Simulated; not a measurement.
# Sb2Au2Na4, r2SCAN0: a self-consistent calculation at fixed positions

Program: an electronic-structure code (development build), plane waves with its own PAW datasets. The cell is strained, with displaced atoms. It was generated, and needn't be a real material.

## Input

Lengths are in Å, energies in eV and positions fractional. Keys for the starting density, mixing and convergence are left out.

```yaml
crystal:
  lattice:
    - [4.430891, 3.546132, 0.183024]
    - [4.75968, -3.949574, 0.03151]
    - [-0.135046, -0.117032, -5.841655]
  atoms:
    - { symbol: Sb, position: [0.216241, 0.787892, 0.752959] }
    - { symbol: Sb, position: [0.792742, 0.20358, 0.258091] }
    - { symbol: Au, position: [0.503766, 0.513192, 0.023758] }
    - { symbol: Au, position: [0.499473, 0.494662, 0.501643] }
    - { symbol: Na, position: [0.669272, 0.972641, 0.74441] }
    - { symbol: Na, position: [0.326343, 0.99247, 0.260843] }
    - { symbol: Na, position: [0.98658, 0.662167, 0.232353] }
    - { symbol: Na, position: [0.008293, 0.347481, 0.732834] }
kpoints:
  mp_grid: { grid: [2, 2, 2], shift: [0, 0, 0] }
magnetization:
  spin_polarized: false
scf:
  occupations: { method: fermi_dirac, width: 0.0168 }
hamiltonian:
  pseudopotentials: { kind: paw }
  xc: r2scan0
basis:
  ecutwfc: 500
```

## Result

The hybrid ran on the mesh above. Its free energy and density were then corrected to a 3×3×3 mesh, by adding the change that an r2SCAN run showed between the two meshes.

- Free energy: -45277.0957 eV per cell, -5659.6370 eV per atom (its zero depends on the PAW datasets)
- Valence electrons: 104
- k-points at the start of the run: 8
- Spin: not polarised

Electrons near each atom are the smooth valence density's integral over a sphere (radii in Å: Sb 1.40, Au 1.40, Na 1.40). The spheres may overlap, only waves up to 11 Å⁻¹ are summed, and the values aren't ionic charges.

| Atom | Electrons |
|---|---|
| Sb 1 | 13.28 |
| Sb 2 | 13.27 |
| Au 3 | 17.98 |
| Au 4 | 17.92 |
| Na 5 | 8.26 |
| Na 6 | 8.26 |
| Na 7 | 8.24 |
| Na 8 | 8.24 |

Long-wave Fourier components of the smooth valence density, as the integral over the cell of the density times exp(-iG·r), in electrons:

| h k l | d, Å | Re | Im |
|---|---|---|---|
| 0 1 0 | 6.058 | -19.5 | 3.04 |
| 0 0 1 | 5.833 | -1.42 | -2.26 |
| 1 0 0 | 5.551 | -18.4 | 0.31 |
| 1 1 0 | 4.578 | 36.8 | -1.98 |
| 0 1 1 | 4.207 | -10.8 | 4.76 |
| 0 1 -1 | 4.196 | 9.46 | 2.77 |
| 1 0 -1 | 4.152 | -9.28 | -1.28 |
| 1 0 1 | 3.902 | 9.51 | 1.20 |
| 1 -1 0 | 3.735 | -3.87 | 1.69 |
| 1 1 -1 | 3.690 | 0.26 | 3.07 |
| 1 1 1 | 3.518 | -0.64 | -3.87 |
| 1 -1 -1 | 3.209 | 15.2 | 1.24 |
| 1 -1 1 | 3.085 | -14.2 | -1.91 |
| 0 2 0 | 3.029 | 15.8 | 1.19 |

This state isn't known to be the ground state.
